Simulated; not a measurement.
# P2Ag6O8, PBE: a self-consistent calculation at fixed positions

Program: an electronic-structure code (development build), plane waves with its own PAW datasets. The cell is a slab in vacuum. It was generated, and needn't be a real material.

## Input

Lengths are in Å, energies in eV and positions fractional. Keys for the starting density, mixing and convergence are left out.

```yaml
crystal:
  lattice:
    - [5.833479, 0.0, 0.0]
    - [0.031041, 5.834223, 0.0]
    - [0.0, 0.0, 22.03111277]
  atoms:
    - { symbol: P, position: [0.00285, 0.99139, 0.5295538] }
    - { symbol: P, position: [0.491704, 0.521119, 0.40210301] }
    - { symbol: Ag, position: [0.464843, 0.228342, 0.52682398] }
    - { symbol: Ag, position: [0.729304, 0.032806, 0.38581801] }
    - { symbol: Ag, position: [0.53842, 0.741444, 0.52446735] }
    - { symbol: Ag, position: [0.242443, 0.989033, 0.39815898] }
    - { symbol: Ag, position: [0.9909, 0.518253, 0.60088717] }
    - { symbol: Ag, position: [0.012198, 0.485519, 0.45420539] }
    - { symbol: O, position: [0.303126, 0.328067, 0.61254884] }
    - { symbol: O, position: [0.855524, 0.160862, 0.55987683] }
    - { symbol: O, position: [0.661806, 0.651069, 0.61418199] }
    - { symbol: O, position: [0.127733, 0.866974, 0.56802051] }
    - { symbol: O, position: [0.365461, 0.650088, 0.4410431] }
    - { symbol: O, position: [0.840956, 0.831198, 0.47907353] }
    - { symbol: O, position: [0.658515, 0.316927, 0.43505566] }
    - { symbol: O, position: [0.165185, 0.139941, 0.48475091] }
kpoints:
  mp_grid: { grid: [3, 3, 1], shift: [0.0, 0.0, 0.0] }
magnetization:
  spin_polarized: false
scf:
  occupations: { method: fermi_dirac }
  lower_state_search: "off"
hamiltonian:
  pseudopotentials: { kind: paw }
  xc: pbe
efield:
  axis: 3
  dipole_correction: true
  amplitude: 0.226
basis:
  ecutwfc: 420
```

## Result

- Free energy: -51576.4765 eV per cell, -3223.5298 eV per atom (its zero depends on the PAW datasets)
- Energy extrapolated to zero smearing: -51576.2704 eV per cell
- Valence electrons: 172
- k-points at the start of the run: 5
- Spin: not polarised

Electrons near each atom are the smooth valence density's integral over a sphere (radii in Å: P 1.39, Ag 1.40, O 0.95). The spheres may overlap, only waves up to 11 Å⁻¹ are summed, and the values aren't ionic charges.

| Atom | Electrons |
|---|---|
| P 1 | 10.27 |
| P 2 | 7.24 |
| Ag 3 | 18.06 |
| Ag 4 | 18.03 |
| Ag 5 | 18.11 |
| Ag 6 | 17.98 |
| Ag 7 | 17.89 |
| Ag 8 | 17.95 |
| O 9 | 5.33 |
| O 10 | 5.91 |
| O 11 | 5.35 |
| O 12 | 6.10 |
| O 13 | 6.08 |
| O 14 | 5.71 |
| O 15 | 5.73 |
| O 16 | 5.86 |

Long-wave Fourier components of the smooth valence density, as its integral over the cell times exp(-iG·r), in electrons:

| h k l | d, Å | Re | Im |
|---|---|---|---|
| 0 0 1 | 22.031 | -151 | -7.04 |
| 0 0 2 | 11.016 | 98.6 | 9.99 |
| 0 0 3 | 7.344 | -36.5 | -7.36 |
| 0 1 0 | 5.834 | 2.94 | -2.13 |
| 1 0 0 | 5.833 | 0.91 | -0.05 |
| 0 1 1 | 5.640 | -3.84 | -20.8 |
| 0 1 -1 | 5.640 | 1.30 | 24.3 |
| 1 0 1 | 5.639 | 1.25 | 5.94 |
| 1 0 -1 | 5.639 | -0.29 | -4.16 |
| 0 0 4 | 5.508 | -11.4 | 0.84 |
| 0 1 2 | 5.156 | 1.21 | 30.8 |
| 0 1 -2 | 5.156 | -6.33 | -32.4 |
| 1 0 2 | 5.155 | -4.49 | -8.63 |
| 1 0 -2 | 5.155 | -4.23 | 3.39 |

This state isn't known to be the ground state.
